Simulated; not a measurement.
# Na4HgF2, a composed functional: a self-consistent calculation at fixed positions

Program: an electronic-structure code (development build), plane waves with its own PAW datasets. The cell is a known structure type with other elements put in, at an estimated volume. It was generated, and needn't be a real material.

## Input

Lengths are in Å, energies in eV and positions fractional. Keys for the starting density, mixing and convergence are left out.

```yaml
crystal:
  lattice:
    - [4.796608, 0.0, 0.0]
    - [-2.398304, 4.153989, 0.0]
    - [0.0, -2.769323, 8.124284]
  atoms:
    - { symbol: Na, position: [0.2075, 0.415, 0.6225] }
    - { symbol: Na, position: [0.7925, 0.585, 0.3775] }
    - { symbol: Hg, position: [0.0, 0.0, 0.0] }
    - { symbol: F, position: [0.0933, 0.1866, 0.2799] }
    - { symbol: F, position: [0.9067, 0.8134, 0.7201] }
    - { symbol: Na, position: [0.4019, 0.8038, 0.2057] }
    - { symbol: Na, position: [0.5981, 0.1962, 0.7943] }
kpoints:
  mp_grid: { grid: [5, 5, 3], shift: [0.0, 0.5, 0.0] }
magnetization:
  spin_polarized: false
scf:
  occupations: { method: fermi_dirac }
  lower_state_search: "off"
hamiltonian:
  pseudopotentials: { kind: paw }
  xc: { exchange: { rpw86: 0.78, slater: 0.22 }, correlation: pbesol }
basis:
  ecutwfc: 420
```

## Result

- Free energy: -21382.6591 eV per cell, -3054.6656 eV per atom (its zero depends on the PAW datasets)
- Energy extrapolated to zero smearing: -21382.6191 eV per cell
- Valence electrons: 70
- k-points at the start of the run: 24
- Spin: not polarised

Electrons near each atom are the smooth valence density's integral over a sphere (radii in Å: Na 1.40, Hg 1.40, F 0.96). The spheres may overlap, only waves up to 11 Å⁻¹ are summed, and the values aren't ionic charges.

| Atom | Electrons |
|---|---|
| Na 1 | 8.19 |
| Na 2 | 8.19 |
| Hg 3 | 18.58 |
| F 4 | 6.63 |
| F 5 | 6.63 |
| Na 6 | 8.22 |
| Na 7 | 8.22 |

Long-wave Fourier components of the smooth valence density, as its integral over the cell times exp(-iG·r), in electrons:

| h k l | d, Å | Re | Im |
|---|---|---|---|
| 0 0 1 | 8.124 | 8.66 | 0.00 |
| 0 1 -1 | 4.095 | 17.6 | 0.00 |
| 1 0 0 | 4.095 | 17.6 | 0.00 |
| 1 -1 0 | 4.095 | 17.6 | 0.00 |
| 0 0 2 | 4.062 | -8.11 | 0.00 |
| 0 1 0 | 3.932 | 12.1 | 0.00 |
| 1 0 -1 | 3.932 | 12.1 | 0.00 |
| 1 -1 1 | 3.932 | 12.1 | 0.00 |
| 0 1 -2 | 3.432 | 1.36 | 0.00 |
| 1 0 1 | 3.432 | 1.36 | 0.00 |
| 1 -1 -1 | 3.432 | 1.36 | 0.00 |
| 0 1 1 | 3.162 | 28.6 | 0.00 |
| 1 0 -2 | 3.162 | 28.6 | 0.00 |
| 1 -1 2 | 3.162 | 28.6 | 0.00 |

This state isn't known to be the ground state.
